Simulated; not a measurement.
# PSiHf, a composed functional: a self-consistent calculation at fixed positions

Program: an electronic-structure code (development build), plane waves with its own PAW datasets. The cell is a known structure type with other elements put in, at an estimated volume. It was generated, and needn't be a real material.

## Input

Lengths are in Å, energies in eV and positions fractional. Keys for the starting density, mixing and convergence are left out.

```yaml
crystal:
  lattice:
    - [1.943764, 3.366698, 0.0]
    - [-1.943764, 3.366698, 0.0]
    - [0.0, 0.0, 6.303547]
  atoms:
    - { symbol: P, position: [0.3333, 0.3334, 0.226] }
    - { symbol: Si, position: [0.3333, 0.3334, 0.631] }
    - { symbol: Hf, position: [0.0, 0.0, 0.0] }
kpoints:
  mp_grid: { grid: [5, 5, 3], shift: [0.0, 0.0, 0.5] }
magnetization:
  spin_polarized: false
scf:
  occupations: { method: fermi_dirac, width: 0.0223 }
  lower_state_search: "off"
hamiltonian:
  pseudopotentials: { kind: paw }
  xc: { exchange: { rpbe: 0.82, rpw86: 0.18 }, correlation: lyp }
basis:
  ecutwfc: 420
```

## Result

- Free energy: -17135.4500 eV per cell, -5711.8167 eV per atom (its zero depends on the PAW datasets)
- Energy extrapolated to zero smearing: -17135.4478 eV per cell
- Valence electrons: 35
- k-points at the start of the run: 24
- Spin: not polarised

Electrons near each atom are the smooth valence density's integral over a sphere (radii in Å: P 1.39, Si 1.40, Hf 1.40). The spheres may overlap, only waves up to 11 Å⁻¹ are summed, and the values aren't ionic charges.

| Atom | Electrons |
|---|---|
| P 1 | 4.56 |
| Si 2 | 2.81 |
| Hf 3 | 23.74 |

Long-wave Fourier components of the smooth valence density, as its integral over the cell times exp(-iG·r), in electrons:

| h k l | d, Å | Re | Im |
|---|---|---|---|
| 0 0 1 | 6.303 | 21.8 | -1.80 |
| 0 1 0 | 3.367 | 16.7 | -3.14 |
| 1 0 0 | 3.367 | 16.7 | -3.14 |
| 1 1 0 | 3.367 | 16.7 | 3.14 |
| 0 0 2 | 3.152 | 15.6 | -1.93 |
| 0 1 1 | 2.970 | 16.4 | 0.77 |
| 0 1 -1 | 2.970 | 18.2 | -0.25 |
| 1 0 1 | 2.970 | 16.4 | 0.77 |
| 1 0 -1 | 2.970 | 18.2 | -0.25 |
| 1 1 1 | 2.970 | 18.2 | 0.25 |
| 1 1 -1 | 2.970 | 16.4 | -0.77 |
| 0 1 2 | 2.301 | 14.0 | 0.86 |
| 0 1 -2 | 2.301 | 15.0 | 0.37 |
| 1 0 2 | 2.301 | 14.0 | 0.86 |

This state isn't known to be the ground state.
